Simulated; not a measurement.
# Hf2Hg4, PBE: a self-consistent calculation at fixed positions

Program: an electronic-structure code (development build), plane waves with its own PAW datasets. The cell is a known structure type with other elements put in, then strained and with its atoms displaced. It was generated, and needn't be a real material.

## Input

Lengths are in Å, energies in eV and positions fractional. Keys for the starting density, mixing and convergence are left out.

```yaml
crystal:
  lattice:
    - [0.037545, 4.11667, 4.142683]
    - [4.241775, -0.034265, 4.214493]
    - [4.254283, 4.200988, -0.046773]
  atoms:
    - { symbol: Hf, position: [0.990965, 0.004719, 0.978573] }
    - { symbol: Hf, position: [0.251429, 0.23504, 0.242742] }
    - { symbol: Hg, position: [0.63313, 0.608519, 0.657881] }
    - { symbol: Hg, position: [0.14836, 0.643509, 0.544238] }
    - { symbol: Hg, position: [0.593532, 0.660305, 0.147879] }
    - { symbol: Hg, position: [0.59499, 0.152749, 0.608866] }
kpoints:
  mp_grid: { grid: [4, 4, 4], shift: [0.5, 0.0, 0.5] }
magnetization:
  spin_polarized: false
scf:
  occupations: { method: fermi_dirac }
  lower_state_search: "off"
hamiltonian:
  pseudopotentials: { kind: paw }
  xc: pbe
basis:
  ecutwfc: 420
```

## Result

- Free energy: -86693.8542 eV per cell, -14448.9757 eV per atom (its zero depends on the PAW datasets)
- Energy extrapolated to zero smearing: -86693.7493 eV per cell
- Valence electrons: 132
- k-points at the start of the run: 32
- Spin: not polarised

Electrons near each atom are the smooth valence density's integral over a sphere (radii in Å: Hf 1.40, Hg 1.40). The spheres may overlap, only waves up to 11 Å⁻¹ are summed, and the values aren't ionic charges.

| Atom | Electrons |
|---|---|
| Hf 1 | 23.56 |
| Hf 2 | 23.57 |
| Hg 3 | 18.59 |
| Hg 4 | 18.70 |
| Hg 5 | 18.69 |
| Hg 6 | 18.60 |

Long-wave Fourier components of the smooth valence density, as its integral over the cell times exp(-iG·r), in electrons:

| h k l | d, Å | Re | Im |
|---|---|---|---|
| 0 0 1 | 4.908 | -5.27 | -3.25 |
| 0 1 0 | 4.888 | 1.43 | 1.46 |
| 1 1 1 | 4.835 | -0.23 | -1.78 |
| 1 0 0 | 4.777 | -7.01 | -3.07 |
| 0 1 1 | 4.229 | 11.1 | -0.53 |
| 1 1 0 | 4.201 | 4.30 | -1.71 |
| 1 0 1 | 4.175 | -6.17 | 3.31 |
| 0 1 -1 | 3.004 | 31.7 | -1.05 |
| 1 2 1 | 2.990 | 32.7 | 4.32 |
| 1 1 2 | 2.989 | 31.0 | 27.5 |
| 1 0 -1 | 2.971 | 37.2 | 4.14 |
| 1 -1 0 | 2.953 | 33.5 | -1.20 |
| 2 1 1 | 2.920 | 33.0 | 11.0 |
| 0 1 2 | 2.556 | 23.3 | 29.4 |

This state isn't known to be the ground state.
